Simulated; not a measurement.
# As3Yb, ωPBEh: a self-consistent calculation at fixed positions

Program: an electronic-structure code (development build), plane waves with its own PAW datasets. The cell is a crystal's, with a point defect. It was generated, and needn't be a real material.

## Input

Lengths are in Å, energies in eV and positions fractional. Keys for the starting density, mixing and convergence are left out.

```yaml
crystal:
  lattice:
    - [4.195104, -2.212279, 3.281737]
    - [2.448028, 3.331433, -0.108956]
    - [-1.773632, 1.157795, 3.234253]
  atoms:
    - { symbol: As, position: [0.222584, 0.456781, 0.991363] }
    - { symbol: Yb, position: [0.72476, 0.962721, 0.486235] }
    - { symbol: As, position: [0.275297, 0.047498, 0.506517] }
    - { symbol: As, position: [0.769387, 0.546254, 0.011625] }
kpoints:
  mp_grid: { grid: [2, 3, 3], shift: [0, 0, 0] }
magnetization:
  spin_polarized: false
scf:
  occupations: { method: fermi_dirac, width: 0.0186 }
hamiltonian:
  pseudopotentials: { kind: paw }
  xc: wpbeh
basis:
  ecutwfc: 420
```

## Result

The hybrid ran on the mesh above. Its free energy and density were then corrected to a 3×5×5 mesh, by adding the change that a PBE run showed between the two meshes.

- Free energy: -28356.5094 eV per cell, -7089.1273 eV per atom (its zero depends on the PAW datasets)
- Valence electrons: 69
- k-points at the start of the run: 10
- Spin: not polarised

Electrons near each atom are the smooth valence density's integral over a sphere (radii in Å: As 1.40, Yb 1.40). The spheres may overlap, only waves up to 11 Å⁻¹ are summed, and the values aren't ionic charges.

| Atom | Electrons |
|---|---|
| As 1 | 13.87 |
| Yb 2 | 22.32 |
| As 3 | 14.09 |
| As 4 | 14.23 |

Long-wave Fourier components of the smooth valence density, as its integral over the cell times exp(-iG·r), in electrons:

| h k l | d, Å | Re | Im |
|---|---|---|---|
| 1 0 0 | 5.731 | -1.58 | 8.09 |
| 0 1 0 | 4.106 | 7.22 | 1.24 |
| 0 0 1 | 3.859 | -7.16 | -1.39 |
| 1 1 0 | 3.523 | -20.9 | 6.38 |
| 1 0 1 | 3.251 | 10.7 | -6.17 |
| 1 -1 0 | 3.179 | 5.54 | 6.64 |
| 1 0 -1 | 3.153 | 4.19 | -6.42 |
| 0 1 -1 | 2.893 | -44.6 | 0.16 |
| 2 0 0 | 2.866 | -43.1 | -2.88 |
| 0 1 1 | 2.737 | -41.3 | -1.36 |
| 1 1 -1 | 2.638 | 1.83 | -6.28 |
| 1 1 1 | 2.567 | 2.75 | -5.34 |
| 1 -1 1 | 2.531 | 0.57 | -5.88 |
| 2 1 0 | 2.479 | -4.75 | -2.13 |

This state isn't known to be the ground state.
